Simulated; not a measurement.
# CsNi2S2, r2SCAN: a self-consistent calculation at fixed positions

Program: an electronic-structure code (development build), plane waves with its own PAW datasets. The cell is a known structure type with other elements put in, then strained and with its atoms displaced. It was generated, and needn't be a real material.

## Input

Lengths are in Å, energies in eV and positions fractional. Keys for the starting density, mixing and convergence are left out.

```yaml
crystal:
  lattice:
    - [0.022748, 4.017892, -0.0013]
    - [4.014757, 0.022748, 0.01388]
    - [1.994939, 2.02255, -6.82807]
  atoms:
    - { symbol: Cs, position: [0.038792, 0.98968, 0.002502] }
    - { symbol: Ni, position: [0.752758, 0.243627, 0.495415] }
    - { symbol: Ni, position: [0.258959, 0.767693, 0.531482] }
    - { symbol: S, position: [0.361398, 0.385867, 0.28917] }
    - { symbol: S, position: [0.680913, 0.629068, 0.670217] }
kpoints:
  mp_grid: { grid: [5, 5, 3], shift: [0.0, 0.0, 0.0] }
magnetization:
  spin_polarized: false
scf:
  occupations: { method: gaussian, width: 0.0105 }
  lower_state_search: "off"
hamiltonian:
  pseudopotentials: { kind: paw }
  xc: r2scan
basis:
  ecutwfc: 500
```

## Result

- Free energy: -19190.7934 eV per cell, -3838.1587 eV per atom (its zero depends on the PAW datasets)
- Energy extrapolated to zero smearing: -19190.7929 eV per cell
- Valence electrons: 57
- k-points at the start of the run: 38
- Spin: not polarised

Electrons near each atom are the smooth valence density's integral over a sphere (radii in Å: Cs 1.40, Ni 1.38, S 1.32). The spheres may overlap, only waves up to 11 Å⁻¹ are summed, and the values aren't ionic charges.

| Atom | Electrons |
|---|---|
| Cs 1 | 6.70 |
| Ni 2 | 17.52 |
| Ni 3 | 17.56 |
| S 4 | 5.28 |
| S 5 | 5.50 |

Long-wave Fourier components of the smooth valence density, as its integral over the cell times exp(-iG·r), in electrons:

| h k l | d, Å | Re | Im |
|---|---|---|---|
| 0 0 1 | 6.834 | -30.2 | 2.22 |
| 0 1 0 | 3.859 | 1.39 | 0.45 |
| 1 0 1 | 3.855 | 3.92 | -1.57 |
| 1 0 0 | 3.854 | -0.20 | -0.57 |
| 0 1 1 | 3.845 | -3.94 | 0.69 |
| 0 0 2 | 3.417 | 26.7 | -6.04 |
| 0 1 -1 | 3.022 | 8.71 | -0.54 |
| 1 0 2 | 3.014 | 1.39 | 1.19 |
| 1 0 -1 | 3.012 | 5.32 | -2.12 |
| 0 1 2 | 3.002 | 16.0 | -0.48 |
| 1 1 1 | 2.856 | -18.3 | 3.32 |
| 1 -1 0 | 2.824 | -19.3 | -1.16 |
| 1 1 0 | 2.639 | 26.7 | -2.11 |
| 1 1 2 | 2.631 | 23.5 | -6.39 |

This state isn't known to be the ground state.
